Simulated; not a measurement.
# VN2Be2, HSE06: a self-consistent calculation at fixed positions

Program: an electronic-structure code (development build), plane waves with its own PAW datasets. The cell is a known structure type with other elements put in, at an estimated volume. It was generated, and needn't be a real material.

## Input

Lengths are in Å, energies in eV and positions fractional. Keys for the starting density, mixing and convergence are left out.

```yaml
crystal:
  lattice:
    - [1.4447, 2.502289, 0.0]
    - [-1.4447, 2.502289, 0.0]
    - [0.0, 0.0, 4.974544]
  atoms:
    - { symbol: V, position: [0.0, 0.0, 0.0], spin: 2.0 }
    - { symbol: "N", position: [0.33333, 0.33334, 0.2759], spin: 0.0 }
    - { symbol: "N", position: [0.66667, 0.66666, 0.7241], spin: 0.0 }
    - { symbol: Be, position: [0.33333, 0.33334, 0.622], spin: 0.0 }
    - { symbol: Be, position: [0.66667, 0.66666, 0.378], spin: 0.0 }
kpoints:
  mp_grid: { grid: [7, 7, 4], shift: [0, 0, 0] }
magnetization:
  spin_polarized: true
scf:
  occupations: { method: gaussian, width: 0.0759 }
hamiltonian:
  pseudopotentials: { kind: paw }
  xc: hse06
basis:
  ecutwfc: 420
```

## Result

- Free energy: -3869.2737 eV per cell, -773.8547 eV per atom (its zero depends on the PAW datasets)
- Energy extrapolated to zero smearing: -3869.2737 eV per cell
- Valence electrons: 27
- k-points at the start of the run: 28
- Spin: collinear
- Total spin moment of the cell: about 3.0 μB

Electrons near each atom are the smooth valence density's integral over a sphere (radii in Å: V 1.40, N 1.02, Be 1.31). The spheres may overlap, only waves up to 11 Å⁻¹ are summed, and the values aren't ionic charges. The spin moments are the program's own, from other spheres that don't overlap.

| Atom | Electrons | Spin moment, μB |
|---|---|---|
| V 1 | 12.81 | 2.19 |
| N 2 | 5.25 | 0.05 |
| N 3 | 5.25 | 0.05 |
| Be 4 | 4.01 | 0.00 |
| Be 5 | 4.01 | 0.00 |

Long-wave Fourier components of the smooth valence density, as its integral over the cell times exp(-iG·r), in electrons:

| h k l | d, Å | Re | Im |
|---|---|---|---|
| 0 0 1 | 4.974 | 7.58 | 0.00 |
| 0 1 0 | 2.502 | 3.99 | 0.00 |
| 1 0 0 | 2.502 | 3.99 | 0.00 |
| 1 1 0 | 2.502 | 3.99 | 0.00 |
| 0 0 2 | 2.487 | 1.77 | 0.00 |
| 0 1 1 | 2.235 | 3.08 | 0.00 |
| 0 1 -1 | 2.235 | 11.3 | 0.00 |
| 1 0 1 | 2.235 | 3.08 | 0.00 |
| 1 0 -1 | 2.235 | 11.3 | 0.00 |
| 1 1 1 | 2.235 | 11.3 | 0.00 |
| 1 1 -1 | 2.235 | 3.08 | 0.00 |
| 0 1 2 | 1.764 | 7.40 | 0.00 |
| 0 1 -2 | 1.764 | 5.53 | 0.00 |
| 1 0 2 | 1.764 | 7.40 | 0.00 |

This state isn't known to be the ground state. A hybrid can settle in a wrong state on a partly filled d or f shell, so these values are doubtful.
